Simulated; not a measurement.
# Ru3TmB2, PBE +U: a self-consistent calculation at fixed positions

Program: an electronic-structure code (development build), plane waves with its own PAW datasets. The cell is strained, with displaced atoms. It was generated, and needn't be a real material.

## Input

Lengths are in Å, energies in eV and positions fractional. Keys for the starting density, mixing and convergence are left out.

```yaml
crystal:
  lattice:
    - [2.819374, 4.862, 0.003425]
    - [-2.804275, 4.853282, 0.01678]
    - [-0.007366, 0.006434, 3.096023]
  atoms:
    - { symbol: Ru, position: [0.492925, 0.508068, 0.395125], spin: 2.0 }
    - { symbol: Ru, position: [0.542568, 0.986109, 0.571619], spin: 2.0 }
    - { symbol: Ru, position: [0.04482, 0.48547, 0.523249], spin: 2.0 }
    - { symbol: Tm, position: [0.00364, 0.0, 0.083933], spin: 2.0 }
    - { symbol: B, position: [0.315785, 0.32945, 0.064312] }
    - { symbol: B, position: [0.68059, 0.663019, 0.962847] }
kpoints:
  mp_grid: { grid: [4, 4, 6], shift: [0.0, 0.5, 0.5] }
magnetization:
  spin_polarized: true
scf:
  occupations: { method: fermi_dirac }
hamiltonian:
  pseudopotentials: { kind: paw }
  xc: pbe
  hubbard: { projectors: atomic, sites: [{ species: Tm, l: f, u_eff: 3.55 }] }
basis:
  ecutwfc: 420
```

## Result

- Free energy: -30859.7822 eV per cell, -5143.2970 eV per atom (its zero depends on the PAW datasets)
- Energy extrapolated to zero smearing: -30859.6767 eV per cell
- Valence electrons: 77
- k-points at the start of the run: 48
- Spin: collinear
- Total spin moment of the cell: about 1.6 μB

Electrons near each atom are the smooth valence density's integral over a sphere (radii in Å: Ru 1.40, Tm 1.40, B 1.15). The spheres may overlap, only waves up to 11 Å⁻¹ are summed, and the values aren't ionic charges. The spin moments are the program's own, from other spheres that don't overlap.

| Atom | Electrons | Spin moment, μB |
|---|---|---|
| Ru 1 | 15.37 | 0.01 |
| Ru 2 | 15.36 | 0.00 |
| Ru 3 | 15.52 | -0.01 |
| Tm 4 | 20.85 | 1.59 |
| B 5 | 3.33 | 0.00 |
| B 6 | 3.02 | 0.00 |

Eigenvalues of the Hubbard occupation matrices (spin up; spin down):

- Tm 4 4f: 1.00 1.00 1.00 1.00 1.00 1.00 1.00; 0.01 0.43 1.00 1.00 1.00 1.00 1.00

Long-wave Fourier components of the smooth valence density, as its integral over the cell times exp(-iG·r), in electrons:

| h k l | d, Å | Re | Im |
|---|---|---|---|
| 1 0 0 | 4.874 | 4.42 | -1.24 |
| 0 1 0 | 4.860 | 4.11 | 0.55 |
| 1 1 0 | 4.858 | 4.15 | 4.22 |
| 0 0 1 | 3.096 | -10.0 | -8.65 |
| 1 -1 0 | 2.812 | 9.50 | 7.07 |
| 2 1 0 | 2.810 | 8.38 | -0.62 |
| 1 2 0 | 2.803 | 8.30 | 0.24 |
| 0 1 1 | 2.619 | 18.2 | 0.22 |
| 1 1 1 | 2.616 | 19.7 | -20.4 |
| 1 0 -1 | 2.616 | 19.2 | 4.76 |
| 1 0 1 | 2.611 | 15.8 | -4.04 |
| 1 1 -1 | 2.606 | 20.6 | 13.8 |
| 0 1 -1 | 2.604 | 19.3 | -0.65 |
| 2 0 0 | 2.437 | 33.1 | -8.06 |

This state isn't known to be the ground state. An open f shell has many self-consistent states, and a run often ends in a higher one.
